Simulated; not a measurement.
# TeCCoSmO3, r2SCAN: a self-consistent calculation at fixed positions

Program: an electronic-structure code (development build), plane waves with its own PAW datasets. The cell is a stack of two films. It was generated, and needn't be a real material.

## Input

Lengths are in Å, energies in eV and positions fractional. Keys for the starting density, mixing and convergence are left out.

```yaml
crystal:
  lattice:
    - [4.652164, 0.031154, 0.041424]
    - [-0.025742, -3.788382, -0.02168]
    - [0.055098, 0.034899, 6.141761]
  atoms:
    - { symbol: Te, position: [0.481119, 0.811965, 0.181769] }
    - { symbol: C, position: [0.015494, 0.80838, 0.20363] }
    - { symbol: Co, position: [0.698511, 0.502769, 0.535841] }
    - { symbol: Sm, position: [0.20807, 0.033144, 0.814629] }
    - { symbol: O, position: [0.719445, 0.516362, 0.812168] }
    - { symbol: O, position: [0.740694, 0.989421, 0.534458] }
    - { symbol: O, position: [0.209163, 0.505705, 0.567405] }
kpoints:
  mp_grid: { grid: [4, 5, 3], shift: [0.5, 0.0, 0.5] }
magnetization:
  spin_polarized: false
scf:
  occupations: { method: methfessel_paxton, width: 0.0242 }
hamiltonian:
  pseudopotentials: { kind: paw }
  xc: r2scan
basis:
  ecutwfc: 500
```

## Result

- Free energy: -22330.0009 eV per cell, -3190.0001 eV per atom (its zero depends on the PAW datasets)
- Energy extrapolated to zero smearing: -22330.0009 eV per cell
- Valence electrons: 71
- k-points at the start of the run: 30
- Spin: not polarised

Electrons near each atom are the smooth valence density's integral over a sphere (radii in Å: Te 1.40, C 1.06, Co 1.39, Sm 1.40, O 0.95). The spheres may overlap, only waves up to 11 Å⁻¹ are summed, and the values aren't ionic charges.

| Atom | Electrons |
|---|---|
| Te 1 | 14.12 |
| C 2 | 3.31 |
| Co 3 | 17.43 |
| Sm 4 | 13.60 |
| O 5 | 5.62 |
| O 6 | 5.62 |
| O 7 | 5.53 |

Long-wave Fourier components of the smooth valence density, as its integral over the cell times exp(-iG·r), in electrons:

| h k l | d, Å | Re | Im |
|---|---|---|---|
| 0 0 1 | 6.141 | -11.7 | 8.63 |
| 1 0 0 | 4.651 | -10.7 | 6.07 |
| 0 1 0 | 3.788 | -3.34 | 11.9 |
| 1 0 1 | 3.740 | 1.44 | -7.39 |
| 1 0 -1 | 3.676 | -0.84 | -23.8 |
| 0 1 -1 | 3.240 | 4.38 | 7.34 |
| 0 1 1 | 3.208 | 27.4 | -0.79 |
| 0 0 2 | 3.070 | 1.07 | -9.67 |
| 1 -1 0 | 2.957 | 4.15 | -8.87 |
| 1 1 0 | 2.918 | 1.65 | -22.6 |
| 1 -1 1 | 2.685 | 12.2 | 9.22 |
| 1 -1 -1 | 2.643 | -17.2 | -6.43 |
| 1 1 1 | 2.638 | 2.49 | -1.94 |
| 1 1 -1 | 2.633 | -7.40 | -6.37 |

This state isn't known to be the ground state.
